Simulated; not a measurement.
# O4BrGdBi2, PBE: a self-consistent calculation at fixed positions

Program: an electronic-structure code (development build), plane waves with its own PAW datasets. The cell is strained, with displaced atoms. It was generated, and needn't be a real material.

## Input

Lengths are in Å, energies in eV and positions fractional. Keys for the starting density, mixing and convergence are left out.

```yaml
crystal:
  lattice:
    - [3.95744, 0.042327, -0.07334]
    - [0.042327, 3.891517, -0.002379]
    - [-0.172666, -0.005601, 9.023823]
  atoms:
    - { symbol: O, position: [0.549812, 0.032624, 0.862725] }
    - { symbol: O, position: [0.939735, 0.494505, 0.884929] }
    - { symbol: O, position: [0.497179, 0.970874, 0.124234] }
    - { symbol: O, position: [0.999723, 0.490257, 0.13943] }
    - { symbol: Br, position: [0.932403, 0.03678, 0.494924] }
    - { symbol: Gd, position: [0.972348, 0.04122, 0.004561] }
    - { symbol: Bi, position: [0.503116, 0.475963, 0.696598] }
    - { symbol: Bi, position: [0.52472, 0.572985, 0.288594] }
kpoints:
  mp_grid: { grid: [5, 5, 2], shift: [0.5, 0.5, 0.0] }
magnetization:
  spin_polarized: false
scf:
  occupations: { method: fermi_dirac }
  lower_state_search: "off"
hamiltonian:
  pseudopotentials: { kind: paw }
  xc: pbe
basis:
  ecutwfc: 420
```

## Result

- Free energy: -39172.5398 eV per cell, -4896.5675 eV per atom (its zero depends on the PAW datasets)
- Energy extrapolated to zero smearing: -39172.1983 eV per cell
- Valence electrons: 79
- k-points at the start of the run: 26
- Spin: not polarised

Electrons near each atom are the smooth valence density's integral over a sphere (radii in Å: O 0.95, Br 1.40, Gd 1.40, Bi 1.40). The spheres may overlap, only waves up to 11 Å⁻¹ are summed, and the values aren't ionic charges.

| Atom | Electrons |
|---|---|
| O 1 | 5.61 |
| O 2 | 5.61 |
| O 3 | 5.66 |
| O 4 | 5.62 |
| Br 5 | 6.10 |
| Gd 6 | 16.29 |
| Bi 7 | 12.58 |
| Bi 8 | 12.67 |

Long-wave Fourier components of the smooth valence density, as its integral over the cell times exp(-iG·r), in electrons:

| h k l | d, Å | Re | Im |
|---|---|---|---|
| 0 0 1 | 9.019 | 18.7 | -1.33 |
| 0 0 2 | 4.510 | -0.66 | -2.15 |
| 1 0 0 | 3.955 | -3.39 | 9.06 |
| 0 1 0 | 3.891 | -2.43 | -1.92 |
| 1 0 -1 | 3.673 | 15.0 | 3.60 |
| 0 1 -1 | 3.573 | 6.40 | -2.82 |
| 1 0 1 | 3.573 | 12.6 | 1.27 |
| 0 1 1 | 3.572 | 19.1 | -3.31 |
| 1 0 -2 | 3.030 | 30.0 | 1.01 |
| 0 0 3 | 3.006 | 5.97 | 1.14 |
| 0 1 -2 | 2.947 | 25.1 | -6.08 |
| 0 1 2 | 2.945 | 23.5 | -4.23 |
| 1 0 2 | 2.919 | 21.9 | 2.51 |
| 1 1 0 | 2.804 | 9.32 | -4.31 |

This state isn't known to be the ground state.
